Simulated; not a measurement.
# AgI2, LDA: a self-consistent calculation at fixed positions

Program: an electronic-structure code (development build), plane waves with its own PAW datasets. The system is an isolated atom, molecule or cluster in a periodic box.

## Input

Lengths are in Å, energies in eV and positions fractional. Keys for the starting density, mixing and convergence are left out.

```yaml
crystal:
  lattice:
    - [12.437781, 0.0, 0.0]
    - [0.0, 12.437781, 0.0]
    - [0.0, 0.0, 12.437781]
  atoms:
    - { symbol: Ag, position: [0.5, 0.5, 0.5], spin: 1.0 }
    - { symbol: I, position: [0.5, 0.5, 0.713388418], spin: 0.0 }
    - { symbol: I, position: [0.5, 0.5, 0.286611582], spin: 0.0 }
kpoints:
  mp_grid: { grid: [1, 1, 1], shift: [0.0, 0.0, 0.0] }
magnetization:
  spin_polarized: true
scf:
  occupations: { method: fermi_dirac }
hamiltonian:
  pseudopotentials: { kind: paw }
  xc: lda
basis:
  ecutwfc: 420
```

## Result

- Free energy: -22167.8303 eV per cell, -7389.2768 eV per atom (its zero depends on the PAW datasets)
- Energy extrapolated to zero smearing: -22167.7161 eV per cell
- Valence electrons: 53
- k-points at the start of the run: 1
- Spin: collinear
- Total spin moment of the cell: about 0.4 μB

Electrons near each atom are the smooth valence density's integral over a sphere (radii in Å: Ag 1.40, I 1.40). The spheres may overlap, only waves up to 11 Å⁻¹ are summed, and the values aren't ionic charges. The spin moments are the program's own, from other spheres that don't overlap.

| Atom | Electrons | Spin moment, μB |
|---|---|---|
| Ag 1 | 17.93 | 0.04 |
| I 2 | 15.00 | 0.08 |
| I 3 | 15.00 | 0.08 |

Long-wave Fourier components of the smooth valence density, as its integral over the cell times exp(-iG·r), in electrons:

| h k l | d, Å | Re | Im |
|---|---|---|---|
| 0 0 1 | 12.438 | -25.9 | 0.00 |
| 0 1 0 | 12.438 | -51.3 | 0.00 |
| 1 0 0 | 12.438 | -51.3 | 0.00 |
| 0 1 1 | 8.795 | 25.2 | 0.00 |
| 0 1 -1 | 8.795 | 25.2 | 0.00 |
| 1 0 1 | 8.795 | 25.2 | 0.00 |
| 1 0 -1 | 8.795 | 25.2 | 0.00 |
| 1 1 0 | 8.795 | 49.6 | 0.00 |
| 1 -1 0 | 8.795 | 49.6 | 0.00 |
| 1 1 1 | 7.181 | -24.5 | 0.00 |
| 1 1 -1 | 7.181 | -24.5 | 0.00 |
| 1 -1 1 | 7.181 | -24.5 | 0.00 |
| 1 -1 -1 | 7.181 | -24.5 | 0.00 |
| 0 0 2 | 6.219 | -9.55 | 0.00 |

This state isn't known to be the ground state.
